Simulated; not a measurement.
# Au4Be4, a composed functional: a self-consistent calculation at fixed positions

Program: an electronic-structure code (development build), plane waves with its own PAW datasets. The cell is disordered. It was generated, and needn't be a real material.

## Input

Lengths are in Å, energies in eV and positions fractional. Keys for the starting density, mixing and convergence are left out.

```yaml
crystal:
  lattice:
    - [3.804463, -1.078998, -1.06476]
    - [0.913145, 4.563545, -0.761507]
    - [0.342682, -1.427064, 6.25784]
  atoms:
    - { symbol: Au, position: [0.455787, 0.883976, 0.679516] }
    - { symbol: Au, position: [0.879131, 0.024104, 0.066547] }
    - { symbol: Au, position: [0.577943, 0.473043, 0.299645] }
    - { symbol: Au, position: [0.159138, 0.249407, 0.494412] }
    - { symbol: Be, position: [0.617159, 0.001256, 0.369677] }
    - { symbol: Be, position: [0.337973, 0.712469, 0.044216] }
    - { symbol: Be, position: [0.611956, 0.414516, 0.80944] }
    - { symbol: Be, position: [0.966574, 0.674429, 0.731102] }
kpoints:
  mp_grid: { grid: [5, 4, 3], shift: [0.0, 0.5, 0.0] }
magnetization:
  spin_polarized: false
scf:
  occupations: { method: fermi_dirac, width: 0.0114 }
  lower_state_search: "off"
hamiltonian:
  pseudopotentials: { kind: paw }
  xc: { exchange: { b88: 0.26, rpw86: 0.74 }, correlation: pbe }
basis:
  ecutwfc: 420
```

## Result

- Free energy: -53250.4509 eV per cell, -6656.3064 eV per atom (its zero depends on the PAW datasets)
- Energy extrapolated to zero smearing: -53250.4503 eV per cell
- Valence electrons: 84
- k-points at the start of the run: 30
- Spin: not polarised

Electrons near each atom are the smooth valence density's integral over a sphere (radii in Å: Au 1.40, Be 1.31). The spheres may overlap, only waves up to 11 Å⁻¹ are summed, and the values aren't ionic charges.

| Atom | Electrons |
|---|---|
| Au 1 | 18.12 |
| Au 2 | 18.10 |
| Au 3 | 18.06 |
| Au 4 | 18.16 |
| Be 5 | 2.38 |
| Be 6 | 1.94 |
| Be 7 | 1.90 |
| Be 8 | 2.38 |

Long-wave Fourier components of the smooth valence density, as its integral over the cell times exp(-iG·r), in electrons:

| h k l | d, Å | Re | Im |
|---|---|---|---|
| 0 0 1 | 5.907 | -12.8 | -6.82 |
| 0 1 -1 | 4.378 | 24.8 | -5.87 |
| 0 1 0 | 4.378 | 10.6 | -8.22 |
| 1 0 0 | 4.035 | -9.31 | 1.27 |
| 1 0 -1 | 3.629 | -1.79 | 22.3 |
| 1 -1 0 | 3.114 | 15.5 | 13.5 |
| 1 0 1 | 3.097 | 20.5 | 13.2 |
| 0 1 -2 | 3.022 | 4.96 | 5.67 |
| 0 1 1 | 3.022 | -0.37 | 20.9 |
| 1 1 -1 | 3.015 | 11.1 | 36.9 |
| 0 0 2 | 2.953 | 1.99 | -9.40 |
| 1 -1 1 | 2.920 | -7.48 | -18.5 |
| 1 1 0 | 2.838 | 4.54 | -12.1 |
| 1 -1 -1 | 2.615 | 4.34 | 20.4 |

This state isn't known to be the ground state.
